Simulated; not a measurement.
# Mg2TlCl, a composed functional: a self-consistent calculation at fixed positions

Program: an electronic-structure code (development build), plane waves with its own PAW datasets. The cell is a known structure type with other elements put in, at an estimated volume, with no exact symmetry. It was generated, and needn't be a real material.

## Input

Lengths are in Å, energies in eV and positions fractional. Keys for the starting density, mixing and convergence are left out.

```yaml
crystal:
  lattice:
    - [0.00963521, 3.63367137, 3.63833948]
    - [3.65358129, 0.00588126, 3.64209343]
    - [3.65732916, 3.6411742, 0.00213339]
  atoms:
    - { symbol: Mg, position: [0.234451, 0.228681, 0.259872] }
    - { symbol: Mg, position: [0.750138, 0.739944, 0.728805] }
    - { symbol: Tl, position: [0.007612, 0.973765, 0.006296] }
    - { symbol: Cl, position: [0.495078, 0.484369, 0.531094] }
kpoints:
  mp_grid: { grid: [4, 4, 4], shift: [0.5, 0.5, 0.0] }
magnetization:
  spin_polarized: false
scf:
  occupations: { method: fermi_dirac }
  lower_state_search: "off"
hamiltonian:
  pseudopotentials: { kind: paw }
  xc: { exchange: b88, correlation: none }
basis:
  ecutwfc: 420
```

## Result

- Free energy: -16244.6816 eV per cell, -4061.1704 eV per atom (its zero depends on the PAW datasets)
- Energy extrapolated to zero smearing: -16244.6269 eV per cell
- Valence electrons: 40
- k-points at the start of the run: 32
- Spin: not polarised

Electrons near each atom are the smooth valence density's integral over a sphere (radii in Å: Mg 1.40, Tl 1.40, Cl 1.28). The spheres may overlap, only waves up to 11 Å⁻¹ are summed, and the values aren't ionic charges.

| Atom | Electrons |
|---|---|
| Mg 1 | 8.73 |
| Mg 2 | 8.73 |
| Tl 3 | 11.36 |
| Cl 4 | 6.21 |

Long-wave Fourier components of the smooth valence density, as its integral over the cell times exp(-iG·r), in electrons:

| h k l | d, Å | Re | Im |
|---|---|---|---|
| 1 1 1 | 4.212 | 4.39 | 1.07 |
| 0 0 1 | 4.208 | 2.69 | 0.55 |
| 0 1 0 | 4.202 | 4.66 | 1.08 |
| 1 0 0 | 4.197 | 4.98 | -0.56 |
| 0 1 1 | 3.651 | -2.41 | -1.40 |
| 1 1 0 | 3.639 | -2.39 | -0.69 |
| 1 0 1 | 3.635 | -2.53 | -2.72 |
| 1 1 2 | 2.580 | 21.1 | 2.29 |
| 1 2 1 | 2.579 | 21.0 | 5.09 |
| 1 0 -1 | 2.575 | 21.4 | 0.76 |
| 0 1 -1 | 2.572 | 21.2 | 2.77 |
| 2 1 1 | 2.571 | 21.2 | 3.06 |
| 1 -1 0 | 2.571 | 21.5 | -2.04 |
| 1 2 2 | 2.203 | 1.63 | 0.93 |

This state isn't known to be the ground state.
